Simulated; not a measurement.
# Sr4Cl8, a composed functional: a self-consistent calculation at fixed positions

Program: an electronic-structure code (development build), plane waves with its own PAW datasets. The cell is a known structure type with other elements put in, then strained and with its atoms displaced. It was generated, and needn't be a real material.

## Input

Lengths are in Å, energies in eV and positions fractional. Keys for the starting density, mixing and convergence are left out.

```yaml
crystal:
  lattice:
    - [10.259522, -0.130083, 0.572118]
    - [-0.051915, 4.267097, -0.022924]
    - [0.389085, -0.039064, 7.655269]
  atoms:
    - { symbol: Sr, position: [0.171822, 0.237562, 0.113459] }
    - { symbol: Sr, position: [0.331021, 0.747535, 0.631814] }
    - { symbol: Sr, position: [0.674838, 0.23685, 0.373024] }
    - { symbol: Sr, position: [0.823052, 0.742715, 0.866143] }
    - { symbol: Cl, position: [0.390405, 0.260744, 0.378297] }
    - { symbol: Cl, position: [0.108908, 0.766858, 0.875837] }
    - { symbol: Cl, position: [0.891628, 0.243145, 0.12264] }
    - { symbol: Cl, position: [0.607312, 0.753166, 0.623888] }
    - { symbol: Cl, position: [0.390301, 0.240213, 0.88259] }
    - { symbol: Cl, position: [0.115541, 0.733159, 0.382173] }
    - { symbol: Cl, position: [0.877689, 0.23519, 0.616622] }
    - { symbol: Cl, position: [0.618342, 0.752834, 0.119878] }
kpoints:
  mp_grid: { grid: [2, 4, 3], shift: [0.0, 0.5, 0.5] }
magnetization:
  spin_polarized: false
scf:
  occupations: { method: cold, width: 0.0818 }
  lower_state_search: "off"
hamiltonian:
  pseudopotentials: { kind: paw }
  xc: { exchange: rpw86, correlation: none }
basis:
  ecutwfc: 420
```

## Result

- Free energy: -22765.4434 eV per cell, -1897.1203 eV per atom (its zero depends on the PAW datasets)
- Energy extrapolated to zero smearing: -22765.4434 eV per cell
- Valence electrons: 96
- k-points at the start of the run: 12
- Spin: not polarised

Electrons near each atom are the smooth valence density's integral over a sphere (radii in Å: Sr 1.40, Cl 1.28). The spheres may overlap, only waves up to 11 Å⁻¹ are summed, and the values aren't ionic charges.

| Atom | Electrons |
|---|---|
| Sr 1 | 8.03 |
| Sr 2 | 8.02 |
| Sr 3 | 8.03 |
| Sr 4 | 8.02 |
| Cl 5 | 6.27 |
| Cl 6 | 6.30 |
| Cl 7 | 6.29 |
| Cl 8 | 6.29 |
| Cl 9 | 6.26 |
| Cl 10 | 6.22 |
| Cl 11 | 6.25 |
| Cl 12 | 6.26 |

Long-wave Fourier components of the smooth valence density, as its integral over the cell times exp(-iG·r), in electrons:

| h k l | d, Å | Re | Im |
|---|---|---|---|
| 1 0 0 | 10.215 | -0.53 | 0.67 |
| 0 0 1 | 7.622 | 0.25 | 0.89 |
| 1 0 1 | 6.445 | 10.5 | -1.10 |
| 1 0 -1 | 5.820 | 9.78 | -0.26 |
| 2 0 0 | 5.107 | -9.07 | 0.00 |
| 2 0 1 | 4.468 | -15.2 | -1.02 |
| 0 1 0 | 4.266 | 1.50 | 0.02 |
| 2 0 -1 | 4.049 | 14.3 | -0.53 |
| 1 -1 0 | 3.971 | 0.18 | 0.61 |
| 1 1 0 | 3.903 | 0.41 | 0.30 |
| 0 0 2 | 3.811 | 1.69 | 0.03 |
| 0 1 -1 | 3.736 | 17.6 | -0.75 |
| 0 1 1 | 3.709 | -15.8 | -0.07 |
| 1 0 2 | 3.701 | 4.03 | -1.00 |

This state isn't known to be the ground state.
